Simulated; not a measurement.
# Ge2Lu, r2SCAN0: a self-consistent calculation at fixed positions

Program: an electronic-structure code (development build), plane waves with its own PAW datasets. The cell is a crystal's, with a point defect. It was generated, and needn't be a real material.

## Input

Lengths are in Å, energies in eV and positions fractional. Keys for the starting density, mixing and convergence are left out.

```yaml
crystal:
  lattice:
    - [3.538887, -0.039222, -3.364721]
    - [-0.079044, 3.565587, -0.039822]
    - [3.690384, -0.118866, 3.516218]
  atoms:
    - { symbol: Ge, position: [0.975391, 0.489281, 0.513008] }
    - { symbol: Ge, position: [0.490409, 0.525556, 0.020248] }
    - { symbol: Lu, position: [0.023102, 0.013058, 0.024211] }
kpoints:
  mp_grid: { grid: [2, 3, 2], shift: [0, 0, 0] }
magnetization:
  spin_polarized: false
scf:
  occupations: { method: gaussian, width: 0.1096 }
hamiltonian:
  pseudopotentials: { kind: paw }
  xc: r2scan0
basis:
  ecutwfc: 500
```

## Result

The hybrid ran on the mesh above. Its free energy and density were then corrected to a 4×5×4 mesh, by adding the change that an r2SCAN run showed between the two meshes.

- Free energy: -23342.7690 eV per cell, -7780.9230 eV per atom (its zero depends on the PAW datasets)
- Valence electrons: 53
- k-points at the start of the run: 8
- Spin: not polarised

Electrons near each atom are the smooth valence density's integral over a sphere (radii in Å: Ge 1.40, Lu 1.40). The spheres may overlap, only waves up to 11 Å⁻¹ are summed, and the values aren't ionic charges.

| Atom | Electrons |
|---|---|
| Ge 1 | 12.59 |
| Ge 2 | 12.68 |
| Lu 3 | 22.73 |

Long-wave Fourier components of the smooth valence density, as its integral over the cell times exp(-iG·r), in electrons:

| h k l | d, Å | Re | Im |
|---|---|---|---|
| 0 0 1 | 5.087 | 21.0 | -3.78 |
| 1 0 0 | 4.877 | 20.7 | -1.95 |
| 1 0 1 | 3.610 | -3.16 | -5.60 |
| 0 1 0 | 3.562 | -2.27 | -0.56 |
| 1 0 -1 | 3.438 | -1.85 | -4.23 |
| 0 1 -1 | 2.984 | 16.8 | 2.93 |
| 1 -1 0 | 2.896 | 16.4 | 0.21 |
| 1 1 0 | 2.857 | 16.3 | -6.70 |
| 0 1 1 | 2.857 | 16.4 | -1.32 |
| 1 -1 1 | 2.592 | 32.8 | -2.47 |
| 0 0 2 | 2.543 | 31.8 | -8.23 |
| 1 1 -1 | 2.501 | 31.9 | 1.65 |
| 1 1 1 | 2.482 | 30.7 | -6.34 |
| 1 -1 -1 | 2.448 | 31.2 | 5.62 |

This state isn't known to be the ground state.
